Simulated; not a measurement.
# Pb2Sb2Ga4Cl2, a composed functional: a self-consistent calculation at fixed positions

Program: an electronic-structure code (development build), plane waves with its own PAW datasets. The cell is a known structure type with other elements put in, at an estimated volume. It was generated, and needn't be a real material.

## Input

Lengths are in Å, energies in eV and positions fractional. Keys for the starting density, mixing and convergence are left out.

```yaml
crystal:
  lattice:
    - [5.982661, 0.0, 0.0]
    - [2.99133, -6.537362, 0.0]
    - [0.0, 0.0, -5.817158]
  atoms:
    - { symbol: Pb, position: [0.3812, 0.2376, 0.75] }
    - { symbol: Pb, position: [0.6188, 0.7624, 0.25] }
    - { symbol: Sb, position: [0.0795, 0.841, 0.75] }
    - { symbol: Sb, position: [0.9205, 0.159, 0.25] }
    - { symbol: Ga, position: [0.2183, 0.0, 0.0] }
    - { symbol: Ga, position: [0.7817, 0.0, 0.5] }
    - { symbol: Ga, position: [0.7817, 0.0, 0.0] }
    - { symbol: Ga, position: [0.2183, 0.0, 0.5] }
    - { symbol: Cl, position: [0.7458, 0.5084, 0.75] }
    - { symbol: Cl, position: [0.2542, 0.4916, 0.25] }
kpoints:
  mp_grid: { grid: [2, 2, 2], shift: [0, 0, 0] }
magnetization:
  spin_polarized: false
scf:
  occupations: { method: gaussian, width: 0.0393 }
hamiltonian:
  pseudopotentials: { kind: paw }
  xc:
    exchange: hjs_pbesol
    correlation: pbesol
    exx: { coeff: 0.198, omega: 0.254 }
basis:
  ecutwfc: 420
```

## Result

The hybrid ran on the mesh above. Its free energy and density were then corrected to a 4×3×3 mesh, by adding the change that a PBEsol run showed between the two meshes.

- Free energy: -53564.0429 eV per cell, -5356.4043 eV per atom (its zero depends on the PAW datasets)
- Valence electrons: 124
- k-points at the start of the run: 6
- Spin: not polarised

Electrons near each atom are the smooth valence density's integral over a sphere (radii in Å: Pb 1.40, Sb 1.40, Ga 1.40, Cl 1.28). The spheres may overlap, only waves up to 11 Å⁻¹ are summed, and the values aren't ionic charges.

| Atom | Electrons |
|---|---|
| Pb 1 | 12.04 |
| Pb 2 | 12.04 |
| Sb 3 | 14.01 |
| Sb 4 | 14.01 |
| Ga 5 | 12.82 |
| Ga 6 | 12.82 |
| Ga 7 | 12.82 |
| Ga 8 | 12.82 |
| Cl 9 | 6.12 |
| Cl 10 | 6.12 |

Long-wave Fourier components of the smooth valence density, as its integral over the cell times exp(-iG·r), in electrons:

| h k l | d, Å | Re | Im |
|---|---|---|---|
| 0 1 0 | 6.537 | 50.9 | 0.00 |
| 1 0 0 | 5.440 | 14.1 | 0.00 |
| 1 1 0 | 5.440 | 14.1 | 0.00 |
| 0 1 1 | 4.346 | 0.33 | 0.00 |
| 0 1 -1 | 4.346 | -0.33 | 0.00 |
| 1 0 1 | 3.973 | 13.5 | 0.00 |
| 1 0 -1 | 3.973 | -13.5 | 0.00 |
| 1 1 1 | 3.973 | -13.5 | 0.00 |
| 1 1 -1 | 3.973 | 13.5 | 0.00 |
| 1 2 0 | 3.523 | 20.6 | 0.00 |
| 1 -1 0 | 3.523 | 20.6 | 0.00 |
| 0 2 0 | 3.269 | 22.2 | 0.00 |
| 1 2 1 | 3.013 | -36.8 | 0.00 |
| 1 2 -1 | 3.013 | 36.8 | 0.00 |

This state isn't known to be the ground state.
